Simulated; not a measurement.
# Si2Pt2La, r2SCAN: a self-consistent calculation at fixed positions

Program: an electronic-structure code (development build), plane waves with its own PAW datasets. The cell matches entry 1538217 of the Crystallography Open Database, at 1.019 times its volume per atom.

## Input

Lengths are in Å, energies in eV and positions fractional. Keys for the starting density, mixing and convergence are left out.

```yaml
crystal:
  lattice:
    - [0.0, 4.313694, 0.0]
    - [4.313694, 0.0, 0.0]
    - [2.156847, 2.156847, -4.944583]
  atoms:
    - { symbol: Si, position: [0.375, 0.375, 0.25] }
    - { symbol: Si, position: [0.625, 0.625, 0.75] }
    - { symbol: Pt, position: [0.75, 0.25, 0.5] }
    - { symbol: Pt, position: [0.25, 0.75, 0.5] }
    - { symbol: La, position: [0.0, 0.0, 0.0] }
kpoints:
  mp_grid: { grid: [5, 5, 4], shift: [0.0, 0.0, 0.5] }
magnetization:
  spin_polarized: false
scf:
  occupations: { method: fermi_dirac }
  lower_state_search: "off"
hamiltonian:
  pseudopotentials: { kind: paw }
  xc: r2scan
basis:
  ecutwfc: 500
```

## Result

- Free energy: -32621.8476 eV per cell, -6524.3695 eV per atom (its zero depends on the PAW datasets)
- Energy extrapolated to zero smearing: -32621.8067 eV per cell
- Valence electrons: 55
- k-points at the start of the run: 30
- Spin: not polarised

Electrons near each atom are the smooth valence density's integral over a sphere (radii in Å: Si 1.40, Pt 1.40, La 1.40). The spheres may overlap, only waves up to 11 Å⁻¹ are summed, and the values aren't ionic charges.

| Atom | Electrons |
|---|---|
| Si 1 | 3.68 |
| Si 2 | 3.68 |
| Pt 3 | 17.21 |
| Pt 4 | 17.21 |
| La 5 | 8.20 |

Long-wave Fourier components of the smooth valence density, as its integral over the cell times exp(-iG·r), in electrons:

| h k l | d, Å | Re | Im |
|---|---|---|---|
| 0 0 1 | 4.945 | -22.3 | 0.00 |
| 0 1 0 | 3.954 | 3.13 | 0.00 |
| 0 1 1 | 3.954 | 3.13 | 0.00 |
| 1 0 0 | 3.954 | 3.13 | 0.00 |
| 1 0 1 | 3.954 | 3.13 | 0.00 |
| 1 1 1 | 3.050 | -15.9 | 0.00 |
| 1 -1 0 | 3.050 | -15.9 | 0.00 |
| 0 1 2 | 2.619 | 3.92 | 0.00 |
| 0 1 -1 | 2.619 | 3.92 | 0.00 |
| 1 0 2 | 2.619 | 3.92 | 0.00 |
| 1 0 -1 | 2.619 | 3.92 | 0.00 |
| 1 1 0 | 2.596 | 21.7 | 0.00 |
| 1 1 2 | 2.596 | 21.7 | 0.00 |
| 1 -1 1 | 2.596 | 21.7 | 0.00 |

This state isn't known to be the ground state.
